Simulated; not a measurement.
# Ru2Ge2Pr, PBEsol: a self-consistent calculation at fixed positions

Program: an electronic-structure code (development build), plane waves with its own PAW datasets. The cell is a known structure type with other elements put in, at an estimated volume. It was generated, and needn't be a real material.

## Input

Lengths are in Å, energies in eV and positions fractional. Keys for the starting density, mixing and convergence are left out.

```yaml
crystal:
  lattice:
    - [0.0, 4.310151, 0.0]
    - [4.310151, 0.0, 0.0]
    - [2.155075, 2.155075, -5.011662]
  atoms:
    - { symbol: Ru, position: [0.75, 0.25, 0.5] }
    - { symbol: Ru, position: [0.25, 0.75, 0.5] }
    - { symbol: Ge, position: [0.38, 0.38, 0.24] }
    - { symbol: Ge, position: [0.62, 0.62, 0.76] }
    - { symbol: Pr, position: [0.0, 0.0, 0.0] }
kpoints:
  mp_grid: { grid: [5, 5, 4], shift: [0.0, 0.0, 0.5] }
magnetization:
  spin_polarized: false
scf:
  occupations: { method: cold, width: 0.0776 }
  lower_state_search: "off"
hamiltonian:
  pseudopotentials: { kind: paw }
  xc: pbesol
basis:
  ecutwfc: 420
```

## Result

- Free energy: -26983.7484 eV per cell, -5396.7497 eV per atom (its zero depends on the PAW datasets)
- Energy extrapolated to zero smearing: -26983.7443 eV per cell
- Valence electrons: 73
- k-points at the start of the run: 30
- Spin: not polarised

Electrons near each atom are the smooth valence density's integral over a sphere (radii in Å: Ru 1.40, Ge 1.40, Pr 1.40). The spheres may overlap, only waves up to 11 Å⁻¹ are summed, and the values aren't ionic charges.

| Atom | Electrons |
|---|---|
| Ru 1 | 15.21 |
| Ru 2 | 15.21 |
| Ge 3 | 13.36 |
| Ge 4 | 13.36 |
| Pr 5 | 10.34 |

Long-wave Fourier components of the smooth valence density, as its integral over the cell times exp(-iG·r), in electrons:

| h k l | d, Å | Re | Im |
|---|---|---|---|
| 0 0 1 | 5.012 | -15.7 | 0.00 |
| 0 1 0 | 3.960 | -8.43 | 0.00 |
| 0 1 1 | 3.960 | -8.43 | 0.00 |
| 1 0 0 | 3.960 | -8.43 | 0.00 |
| 1 0 1 | 3.960 | -8.43 | 0.00 |
| 1 -1 0 | 3.048 | 5.57 | 0.00 |
| 1 1 1 | 3.048 | 5.57 | 0.00 |
| 0 1 2 | 2.641 | 15.9 | 0.00 |
| 0 1 -1 | 2.641 | 15.9 | 0.00 |
| 1 0 2 | 2.641 | 15.9 | 0.00 |
| 1 0 -1 | 2.641 | 15.9 | 0.00 |
| 1 1 0 | 2.604 | 22.1 | 0.00 |
| 1 1 2 | 2.604 | 22.1 | 0.00 |
| 1 -1 1 | 2.604 | 22.1 | 0.00 |

This state isn't known to be the ground state.
